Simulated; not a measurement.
# CaF6Pd, r2SCAN with spin-orbit coupling: a self-consistent calculation at fixed positions

Program: an electronic-structure code (development build), plane waves with its own PAW datasets. The cell is strained, with displaced atoms. It was generated, and needn't be a real material.

## Input

Lengths are in Å, energies in eV and positions fractional. Keys for the starting density, mixing and convergence are left out.

```yaml
crystal:
  lattice:
    - [2.627653, 4.519919, -0.034054]
    - [-2.451821, 4.418402, 0.008301]
    - [-2.550122, 1.425026, 4.961201]
  atoms:
    - { symbol: Ca, position: [0.475224, 0.011763, 0.491995] }
    - { symbol: F, position: [0.263886, 0.839511, 0.761806] }
    - { symbol: F, position: [0.921251, 0.44549, 0.792197] }
    - { symbol: F, position: [0.647011, 0.103611, 0.80618] }
    - { symbol: F, position: [0.713241, 0.176201, 0.217686] }
    - { symbol: F, position: [0.133925, 0.540683, 0.199832] }
    - { symbol: F, position: [0.368561, 0.893418, 0.192361] }
    - { symbol: Pd, position: [0.001152, 0.008711, 0.985429], spin: 1, spin_axis: [-0.44293, 0.24751, 0.86171] }
kpoints:
  mp_grid: { grid: [4, 5, 4], shift: [0.5, 0.5, 0.5] }
magnetization:
  noncollinear: true
  spin_orbit: true
scf:
  occupations: { method: gaussian, width: 0.0512 }
hamiltonian:
  pseudopotentials: { kind: paw_fr }
  xc: r2scan
total_charge: 2
basis:
  ecutwfc: 500
```

## Result

- Free energy: -13662.6654 eV per cell, -1707.8332 eV per atom (its zero depends on the PAW datasets)
- Energy extrapolated to zero smearing: -13662.6636 eV per cell
- Valence electrons: 68
- k-points at the start of the run: 80
- Spin: spinor wavefunctions
- Total spin moment of the cell: about (-0.9, 0.5, 1.7) μB

Electrons near each atom are the smooth valence density's integral over a sphere (radii in Å: Ca 1.40, F 0.96, Pd 1.40). The spheres may overlap, only waves up to 11 Å⁻¹ are summed, and the values aren't ionic charges. The spin moments are the program's own, under a smooth weight round each atom that overlaps its neighbours', so an atom can show some of a neighbour's spin and they needn't add up to the total.

| Atom | Electrons | Spin moment (x, y, z), μB |
|---|---|---|
| Ca 1 | 8.63 | -0.01, 0.00, 0.01 |
| F 2 | 6.57 | -0.05, 0.03, 0.10 |
| F 3 | 6.64 | -0.14, 0.07, 0.26 |
| F 4 | 6.61 | -0.13, 0.07, 0.24 |
| F 5 | 6.49 | -0.12, 0.07, 0.23 |
| F 6 | 6.66 | -0.12, 0.07, 0.24 |
| F 7 | 6.60 | -0.10, 0.06, 0.19 |
| Pd 8 | 17.97 | -0.32, 0.17, 0.61 |

Long-wave Fourier components of the smooth valence density, as its integral over the cell times exp(-iG·r), in electrons:

| h k l | d, Å | Re | Im |
|---|---|---|---|
| 0 0 1 | 4.944 | 16.8 | 1.12 |
| 1 1 0 | 4.283 | 8.91 | -0.31 |
| 1 0 0 | 4.277 | 6.35 | -2.66 |
| 0 1 1 | 4.178 | 7.27 | 0.70 |
| 1 0 -1 | 3.870 | 23.0 | -2.93 |
| 1 1 1 | 3.817 | 24.1 | 1.64 |
| 0 1 0 | 3.727 | 23.1 | -1.84 |
| 1 1 -1 | 2.860 | 10.5 | -0.19 |
| 1 0 1 | 2.836 | 12.1 | 4.36 |
| 0 1 2 | 2.835 | 16.5 | 1.76 |
| 2 1 0 | 2.614 | 0.83 | 0.27 |
| 1 -1 -1 | 2.538 | 2.77 | 1.68 |
| 1 2 1 | 2.525 | -1.19 | 0.60 |
| 1 0 -2 | 2.494 | 9.90 | -1.81 |

This state isn't known to be the ground state.
